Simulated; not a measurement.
# As6Se4Nb2KClO6, PBE: a self-consistent calculation at fixed positions

Program: an electronic-structure code (development build), plane waves with its own PAW datasets. The cell is a stack of two films. It was generated, and needn't be a real material.

## Input

Lengths are in Å, energies in eV and positions fractional. Keys for the starting density, mixing and convergence are left out.

```yaml
crystal:
  lattice:
    - [5.471164, 0.11913, -0.069421]
    - [-2.853746, -5.287105, 0.013575]
    - [-0.180095, 0.055278, 14.316169]
  atoms:
    - { symbol: As, position: [0.092964, 0.995181, 0.253562] }
    - { symbol: As, position: [0.582297, 0.818057, 0.039391] }
    - { symbol: Se, position: [0.991451, 0.773325, 0.0793] }
    - { symbol: Se, position: [0.641992, 0.956046, 0.298185] }
    - { symbol: Se, position: [0.291465, 0.336202, 0.187036] }
    - { symbol: Se, position: [0.917801, 0.520635, 0.407981] }
    - { symbol: Nb, position: [0.424233, 0.549077, 0.406454] }
    - { symbol: Nb, position: [0.798672, 0.35665, 0.184745] }
    - { symbol: As, position: [0.864947, 0.860221, 0.558183] }
    - { symbol: As, position: [0.529559, 0.178644, 0.55571] }
    - { symbol: As, position: [0.846299, 0.857039, 0.768237] }
    - { symbol: As, position: [0.539629, 0.188825, 0.763986] }
    - { symbol: K, position: [0.190117, 0.510781, 0.916891] }
    - { symbol: Cl, position: [0.186143, 0.50843, 0.658865] }
    - { symbol: O, position: [0.183052, 0.018196, 0.502086] }
    - { symbol: O, position: [0.703332, 0.013438, 0.503399] }
    - { symbol: O, position: [0.694078, 0.506267, 0.505253] }
    - { symbol: O, position: [0.189764, 0.014354, 0.821615] }
    - { symbol: O, position: [0.697525, 0.517133, 0.819784] }
    - { symbol: O, position: [0.687839, 0.012801, 0.820508] }
kpoints:
  mp_grid: { grid: [4, 4, 2], shift: [0.5, 0.0, 0.5] }
magnetization:
  spin_polarized: false
scf:
  occupations: { method: fermi_dirac }
  lower_state_search: "off"
hamiltonian:
  pseudopotentials: { kind: paw }
  xc: pbe
basis:
  ecutwfc: 420
```

## Result

- Free energy: -66128.7616 eV per cell, -3306.4381 eV per atom (its zero depends on the PAW datasets)
- Energy extrapolated to zero smearing: -66128.5601 eV per cell
- Valence electrons: 232
- k-points at the start of the run: 16
- Spin: not polarised

Electrons near each atom are the smooth valence density's integral over a sphere (radii in Å: As 1.40, Se 1.40, Nb 1.40, K 1.40, Cl 1.28, O 0.95). The spheres may overlap, only waves up to 11 Å⁻¹ are summed, and the values aren't ionic charges.

| Atom | Electrons |
|---|---|
| As 1 | 14.36 |
| As 2 | 13.84 |
| Se 3 | 15.01 |
| Se 4 | 15.04 |
| Se 5 | 15.42 |
| Se 6 | 15.31 |
| Nb 7 | 11.14 |
| Nb 8 | 11.04 |
| As 9 | 15.15 |
| As 10 | 14.83 |
| As 11 | 14.98 |
| As 12 | 14.67 |
| K 13 | 7.88 |
| Cl 14 | 6.15 |
| O 15 | 5.82 |
| O 16 | 5.79 |
| O 17 | 5.87 |
| O 18 | 5.74 |
| O 19 | 5.66 |
| O 20 | 5.82 |

Long-wave Fourier components of the smooth valence density, as its integral over the cell times exp(-iG·r), in electrons:

| h k l | d, Å | Re | Im |
|---|---|---|---|
| 0 0 1 | 14.312 | -20.2 | -16.3 |
| 0 0 2 | 7.156 | -12.1 | -3.58 |
| 0 1 0 | 5.224 | 21.2 | 10.9 |
| 1 -1 0 | 4.934 | 18.5 | -14.2 |
| 0 1 -1 | 4.921 | -0.77 | 1.95 |
| 0 1 1 | 4.893 | -0.56 | 24.0 |
| 0 0 3 | 4.771 | -40.6 | -12.7 |
| 1 0 0 | 4.757 | -0.15 | 32.6 |
| 1 -1 -1 | 4.692 | -8.42 | 14.7 |
| 1 -1 1 | 4.638 | 13.6 | 9.38 |
| 1 0 -1 | 4.550 | 17.3 | -2.70 |
| 1 0 1 | 4.479 | -6.56 | -26.4 |
| 0 1 -2 | 4.237 | -13.6 | 37.4 |
| 0 1 2 | 4.202 | -21.7 | 17.5 |

This state isn't known to be the ground state.
